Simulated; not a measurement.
# Hg8O4Sb4, PBE: a self-consistent calculation at fixed positions

Program: an electronic-structure code (development build), plane waves with its own PAW datasets. The cell is a known structure type with other elements put in, then strained and with its atoms displaced. It was generated, and needn't be a real material.

## Input

Lengths are in Å, energies in eV and positions fractional. Keys for the starting density, mixing and convergence are left out.

```yaml
crystal:
  lattice:
    - [-0.035207, 5.799811, -0.002707]
    - [5.809762, -2.935545, -0.005835]
    - [2.476498, -0.01099, -8.992507]
  atoms:
    - { symbol: Hg, position: [0.49499, 0.503652, 0.007741] }
    - { symbol: Hg, position: [0.987712, 0.494827, 0.495294] }
    - { symbol: Hg, position: [0.56252, 0.986534, 0.758281] }
    - { symbol: Hg, position: [0.435639, 0.052636, 0.23597] }
    - { symbol: Hg, position: [0.145287, 0.899537, 0.888711] }
    - { symbol: Hg, position: [0.242267, 0.098841, 0.60399] }
    - { symbol: Hg, position: [0.837446, 0.079747, 0.100905] }
    - { symbol: Hg, position: [0.756784, 0.890718, 0.409177] }
    - { symbol: O, position: [0.254023, 0.166936, 0.082413] }
    - { symbol: O, position: [0.10413, 0.869715, 0.449067] }
    - { symbol: O, position: [0.756701, 0.848806, 0.949822] }
    - { symbol: O, position: [0.899671, 0.156199, 0.548503] }
    - { symbol: Sb, position: [0.480505, 0.402795, 0.34437] }
    - { symbol: Sb, position: [0.097809, 0.616923, 0.148924] }
    - { symbol: Sb, position: [0.504651, 0.607748, 0.651506] }
    - { symbol: Sb, position: [0.922058, 0.388965, 0.8499] }
kpoints:
  mp_grid: { grid: [4, 3, 2], shift: [0.5, 0.5, 0.0] }
magnetization:
  spin_polarized: false
scf:
  occupations: { method: fermi_dirac }
  lower_state_search: "off"
hamiltonian:
  pseudopotentials: { kind: paw }
  xc: pbe
basis:
  ecutwfc: 420
```

## Result

- Free energy: -138698.2945 eV per cell, -8668.6434 eV per atom (its zero depends on the PAW datasets)
- Energy extrapolated to zero smearing: -138698.1814 eV per cell
- Valence electrons: 244
- k-points at the start of the run: 12
- Spin: not polarised

Electrons near each atom are the smooth valence density's integral over a sphere (radii in Å: Hg 1.40, O 0.95, Sb 1.40). The spheres may overlap, only waves up to 11 Å⁻¹ are summed, and the values aren't ionic charges.

| Atom | Electrons |
|---|---|
| Hg 1 | 18.98 |
| Hg 2 | 18.80 |
| Hg 3 | 18.85 |
| Hg 4 | 18.98 |
| Hg 5 | 18.90 |
| Hg 6 | 18.87 |
| Hg 7 | 18.86 |
| Hg 8 | 18.86 |
| O 9 | 5.75 |
| O 10 | 5.61 |
| O 11 | 5.67 |
| O 12 | 5.65 |
| Sb 13 | 13.15 |
| Sb 14 | 13.08 |
| Sb 15 | 13.16 |
| Sb 16 | 13.12 |

Long-wave Fourier components of the smooth valence density, as its integral over the cell times exp(-iG·r), in electrons:

| h k l | d, Å | Re | Im |
|---|---|---|---|
| 0 0 1 | 8.989 | 1.47 | -0.48 |
| 0 1 0 | 5.582 | 29.2 | -1.35 |
| 0 1 1 | 5.436 | -4.61 | 3.95 |
| 1 -1 0 | 5.172 | 1.28 | -1.16 |
| 1 0 0 | 5.121 | -5.26 | -0.90 |
| 1 -1 -1 | 4.742 | 0.18 | 6.06 |
| 1 0 1 | 4.706 | 0.92 | 1.42 |
| 0 0 2 | 4.495 | 18.8 | -3.67 |
| 1 -1 1 | 4.263 | -4.87 | -2.96 |
| 0 1 -1 | 4.260 | 7.80 | -2.16 |
| 1 0 -1 | 4.231 | -8.99 | -3.46 |
| 0 1 2 | 4.071 | -44.5 | 2.56 |
| 1 -1 -2 | 3.620 | 21.2 | 8.63 |
| 1 0 2 | 3.606 | 20.5 | 12.2 |

This state isn't known to be the ground state.
